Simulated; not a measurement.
# Re3PrGe, a composed functional: a self-consistent calculation at fixed positions

Program: an electronic-structure code (development build), plane waves with its own PAW datasets. The cell is a known structure type with other elements put in, then strained and with its atoms displaced. It was generated, and needn't be a real material.

## Input

Lengths are in Å, energies in eV and positions fractional. Keys for the starting density, mixing and convergence are left out.

```yaml
crystal:
  lattice:
    - [4.28392, -0.027355, -0.011099]
    - [-0.027355, 4.277719, -0.011068]
    - [-0.011099, -0.011068, 4.41918]
  atoms:
    - { symbol: Re, position: [0.476963, 0.488257, 0.017054] }
    - { symbol: Re, position: [0.003011, 0.501585, 0.492821] }
    - { symbol: Re, position: [0.507034, 0.036497, 0.488246] }
    - { symbol: Pr, position: [0.008611, 0.998985, 0.017441] }
    - { symbol: Ge, position: [0.487866, 0.515119, 0.489626] }
kpoints:
  mp_grid: { grid: [4, 4, 4], shift: [0.0, 0.0, 0.5] }
magnetization:
  spin_polarized: false
scf:
  occupations: { method: fermi_dirac }
  lower_state_search: "off"
hamiltonian:
  pseudopotentials: { kind: paw }
  xc: { exchange: { rpw86: 0.42, b88: 0.58 }, correlation: vwn5 }
basis:
  ecutwfc: 420
```

## Result

- Free energy: -44409.7131 eV per cell, -8881.9426 eV per atom (its zero depends on the PAW datasets)
- Energy extrapolated to zero smearing: -44409.6223 eV per cell
- Valence electrons: 72
- k-points at the start of the run: 32
- Spin: not polarised

Electrons near each atom are the smooth valence density's integral over a sphere (radii in Å: Re 1.40, Pr 1.40, Ge 1.40). The spheres may overlap, only waves up to 11 Å⁻¹ are summed, and the values aren't ionic charges.

| Atom | Electrons |
|---|---|
| Re 1 | 14.17 |
| Re 2 | 14.28 |
| Re 3 | 14.31 |
| Pr 4 | 10.75 |
| Ge 5 | 16.10 |

Long-wave Fourier components of the smooth valence density, as its integral over the cell times exp(-iG·r), in electrons:

| h k l | d, Å | Re | Im |
|---|---|---|---|
| 0 0 1 | 4.419 | -14.3 | -4.29 |
| 1 0 0 | 4.284 | -14.0 | -2.67 |
| 0 1 0 | 4.277 | -14.3 | -2.12 |
| 1 0 -1 | 3.084 | 7.40 | -2.19 |
| 0 1 -1 | 3.081 | 7.53 | -0.35 |
| 1 0 1 | 3.068 | 6.97 | 0.16 |
| 0 1 1 | 3.066 | 7.21 | 1.04 |
| 1 -1 0 | 3.046 | 7.07 | 0.43 |
| 1 1 0 | 3.008 | 7.15 | 3.90 |
| 1 -1 -1 | 2.508 | 15.2 | 0.86 |
| 1 -1 1 | 2.508 | 15.3 | -1.05 |
| 1 1 -1 | 2.495 | 14.4 | 0.35 |
| 1 1 1 | 2.478 | 14.7 | -1.53 |
| 0 0 2 | 2.209 | 27.1 | 0.43 |

This state isn't known to be the ground state.
